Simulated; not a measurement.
# Sr4Se4, PBE: a self-consistent calculation at fixed positions

Program: an electronic-structure code (development build), plane waves with its own PAW datasets. The cell is disordered. It was generated, and needn't be a real material.

## Input

Lengths are in Å, energies in eV and positions fractional. Keys for the starting density, mixing and convergence are left out.

```yaml
crystal:
  lattice:
    - [5.901202, -0.695207, -0.30435]
    - [-0.854316, 6.714457, -0.25154]
    - [0.022568, 0.193909, 6.59921]
  atoms:
    - { symbol: Sr, position: [0.300225, 0.211826, 0.870052] }
    - { symbol: Sr, position: [0.421229, 0.08689, 0.362985] }
    - { symbol: Sr, position: [0.863027, 0.840776, 0.145328] }
    - { symbol: Sr, position: [0.507337, 0.718799, 0.706821] }
    - { symbol: Se, position: [0.397778, 0.532033, 0.251041] }
    - { symbol: Se, position: [0.76425, 0.379899, 0.665991] }
    - { symbol: Se, position: [0.014198, 0.729414, 0.579293] }
    - { symbol: Se, position: [0.903489, 0.072293, 0.553474] }
kpoints:
  mp_grid: { grid: [3, 3, 3], shift: [0.0, 0.0, 0.5] }
magnetization:
  spin_polarized: false
scf:
  occupations: { method: fermi_dirac }
  lower_state_search: "off"
hamiltonian:
  pseudopotentials: { kind: paw }
  xc: pbe
basis:
  ecutwfc: 420
```

## Result

- Free energy: -36059.1871 eV per cell, -4507.3984 eV per atom (its zero depends on the PAW datasets)
- Energy extrapolated to zero smearing: -36059.1252 eV per cell
- Valence electrons: 104
- k-points at the start of the run: 14
- Spin: not polarised

Electrons near each atom are the smooth valence density's integral over a sphere (radii in Å: Sr 1.40, Se 1.40). The spheres may overlap, only waves up to 11 Å⁻¹ are summed, and the values aren't ionic charges.

| Atom | Electrons |
|---|---|
| Sr 1 | 8.07 |
| Sr 2 | 8.09 |
| Sr 3 | 8.04 |
| Sr 4 | 8.09 |
| Se 5 | 14.95 |
| Se 6 | 15.10 |
| Se 7 | 15.10 |
| Se 8 | 15.12 |

Long-wave Fourier components of the smooth valence density, as the integral over the cell of the density times exp(-iG·r), in electrons:

| h k l | d, Å | Re | Im |
|---|---|---|---|
| 0 0 1 | 6.592 | -31.1 | 10.9 |
| 0 1 0 | 6.575 | -2.21 | 3.65 |
| 1 0 0 | 5.769 | 3.80 | 7.69 |
| 1 -1 0 | 4.967 | 13.6 | -4.30 |
| 0 1 -1 | 4.706 | -11.4 | -2.73 |
| 0 1 1 | 4.606 | 1.63 | -1.39 |
| 1 0 -1 | 4.464 | -0.12 | -26.8 |
| 1 0 1 | 4.228 | -30.9 | 2.75 |
| 1 -1 -1 | 4.027 | -1.24 | 17.1 |
| 1 -1 1 | 3.909 | 20.9 | -9.47 |
| 1 1 0 | 3.898 | 18.5 | 10.4 |
| 1 1 -1 | 3.431 | -31.5 | -4.34 |
| 0 0 2 | 3.296 | -8.74 | -24.2 |
| 0 2 0 | 3.288 | -1.65 | -9.11 |

This state isn't known to be the ground state.
